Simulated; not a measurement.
# In3Y3Pt3, r2SCAN: a self-consistent calculation at fixed positions

Program: an electronic-structure code (development build), plane waves with its own PAW datasets. The cell is a known structure type with other elements put in, at an estimated volume. It was generated, and needn't be a real material.

## Input

Lengths are in Å, energies in eV and positions fractional. Keys for the starting density, mixing and convergence are left out.

```yaml
crystal:
  lattice:
    - [3.826173, 6.627123, 0.0]
    - [-3.826173, 6.627123, 0.0]
    - [0.0, 0.0, 3.886746]
  atoms:
    - { symbol: In, position: [0.245, 0.755, 0.0] }
    - { symbol: In, position: [0.755, 0.0, 0.0] }
    - { symbol: In, position: [0.0, 0.245, 0.0] }
    - { symbol: "Y", position: [0.585, 0.415, 0.5] }
    - { symbol: "Y", position: [0.415, 0.0, 0.5] }
    - { symbol: "Y", position: [0.0, 0.585, 0.5] }
    - { symbol: Pt, position: [0.3333, 0.3334, 0.0] }
    - { symbol: Pt, position: [0.6667, 0.6666, 0.0] }
    - { symbol: Pt, position: [0.0, 0.0, 0.5] }
kpoints:
  mp_grid: { grid: [3, 3, 5], shift: [0.0, 0.0, 0.5] }
magnetization:
  spin_polarized: false
scf:
  occupations: { method: gaussian, width: 0.1016 }
  lower_state_search: "off"
hamiltonian:
  pseudopotentials: { kind: paw }
  xc: r2scan
basis:
  ecutwfc: 500
```

## Result

- Free energy: -66035.1820 eV per cell, -7337.2424 eV per atom (its zero depends on the PAW datasets)
- Energy extrapolated to zero smearing: -66035.1620 eV per cell
- Valence electrons: 126
- k-points at the start of the run: 12
- Spin: not polarised

Electrons near each atom are the smooth valence density's integral over a sphere (radii in Å: In 1.40, Y 1.40, Pt 1.40). The spheres may overlap, only waves up to 11 Å⁻¹ are summed, and the values aren't ionic charges.

| Atom | Electrons |
|---|---|
| In 1 | 11.62 |
| In 2 | 11.62 |
| In 3 | 11.62 |
| Y 4 | 8.81 |
| Y 5 | 8.81 |
| Y 6 | 8.81 |
| Pt 7 | 17.05 |
| Pt 8 | 17.05 |
| Pt 9 | 17.21 |

Long-wave Fourier components of the smooth valence density, as its integral over the cell times exp(-iG·r), in electrons:

| h k l | d, Å | Re | Im |
|---|---|---|---|
| 0 1 0 | 6.627 | 5.51 | 0.00 |
| 1 0 0 | 6.627 | 5.53 | 0.00 |
| 1 1 0 | 6.627 | 5.53 | 0.00 |
| 0 0 1 | 3.887 | 20.8 | 0.00 |
| 1 -1 0 | 3.826 | 22.7 | 5.04 |
| 1 2 0 | 3.826 | 22.7 | 5.04 |
| 2 1 0 | 3.826 | 22.7 | -5.04 |
| 0 1 1 | 3.353 | -11.1 | 0.00 |
| 0 1 -1 | 3.353 | -11.1 | 0.00 |
| 1 0 1 | 3.353 | -11.0 | 0.00 |
| 1 0 -1 | 3.353 | -11.0 | 0.00 |
| 1 1 1 | 3.353 | -11.0 | 0.00 |
| 1 1 -1 | 3.353 | -11.0 | 0.00 |
| 0 2 0 | 3.314 | 3.19 | 0.00 |

This state isn't known to be the ground state.
